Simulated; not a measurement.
# CaI2, r2SCAN: a self-consistent calculation at fixed positions

Program: an electronic-structure code (development build), plane waves with its own PAW datasets. The cell is strained, with displaced atoms. It was generated, and needn't be a real material.

## Input

Lengths are in Å, energies in eV and positions fractional. Keys for the starting density, mixing and convergence are left out.

```yaml
crystal:
  lattice:
    - [2.19132, 3.892567, -0.051613]
    - [-2.344453, 3.980979, -0.080374]
    - [0.044683, -0.118386, 6.812509]
  atoms:
    - { symbol: Ca, position: [0.006403, 0.976432, 0.989783] }
    - { symbol: I, position: [0.346664, 0.310371, 0.253218] }
    - { symbol: I, position: [0.687708, 0.67803, 0.737968] }
kpoints:
  mp_grid: { grid: [5, 5, 3], shift: [0.5, 0.0, 0.0] }
magnetization:
  spin_polarized: false
scf:
  occupations: { method: fermi_dirac }
  lower_state_search: "off"
hamiltonian:
  pseudopotentials: { kind: paw }
  xc: r2scan
basis:
  ecutwfc: 500
```

## Result

- Free energy: -16883.2007 eV per cell, -5627.7336 eV per atom (its zero depends on the PAW datasets)
- Energy extrapolated to zero smearing: -16883.2007 eV per cell
- Valence electrons: 44
- k-points at the start of the run: 38
- Spin: not polarised

Electrons near each atom are the smooth valence density's integral over a sphere (radii in Å: Ca 1.40, I 1.40). The spheres may overlap, only waves up to 11 Å⁻¹ are summed, and the values aren't ionic charges.

| Atom | Electrons |
|---|---|
| Ca 1 | 8.35 |
| I 2 | 15.15 |
| I 3 | 15.17 |

Long-wave Fourier components of the smooth valence density, as its integral over the cell times exp(-iG·r), in electrons:

| h k l | d, Å | Re | Im |
|---|---|---|---|
| 0 0 1 | 6.809 | 6.99 | 0.49 |
| 0 1 0 | 3.995 | -3.36 | 0.64 |
| 1 1 0 | 3.933 | -8.40 | 1.81 |
| 1 0 0 | 3.864 | -5.02 | 1.00 |
| 0 1 -1 | 3.488 | 27.5 | 0.71 |
| 1 1 -1 | 3.457 | -11.1 | 2.01 |
| 0 1 1 | 3.405 | -14.1 | 0.01 |
| 0 0 2 | 3.405 | -16.2 | -0.45 |
| 1 0 -1 | 3.370 | 25.9 | -3.34 |
| 1 1 1 | 3.357 | 24.1 | 0.23 |
| 1 0 1 | 3.351 | -12.8 | 1.67 |
| 0 1 -2 | 2.627 | 10.8 | -0.03 |
| 1 1 -2 | 2.618 | 16.9 | -1.62 |
| 1 0 -2 | 2.562 | 11.6 | -1.96 |

This state isn't known to be the ground state.
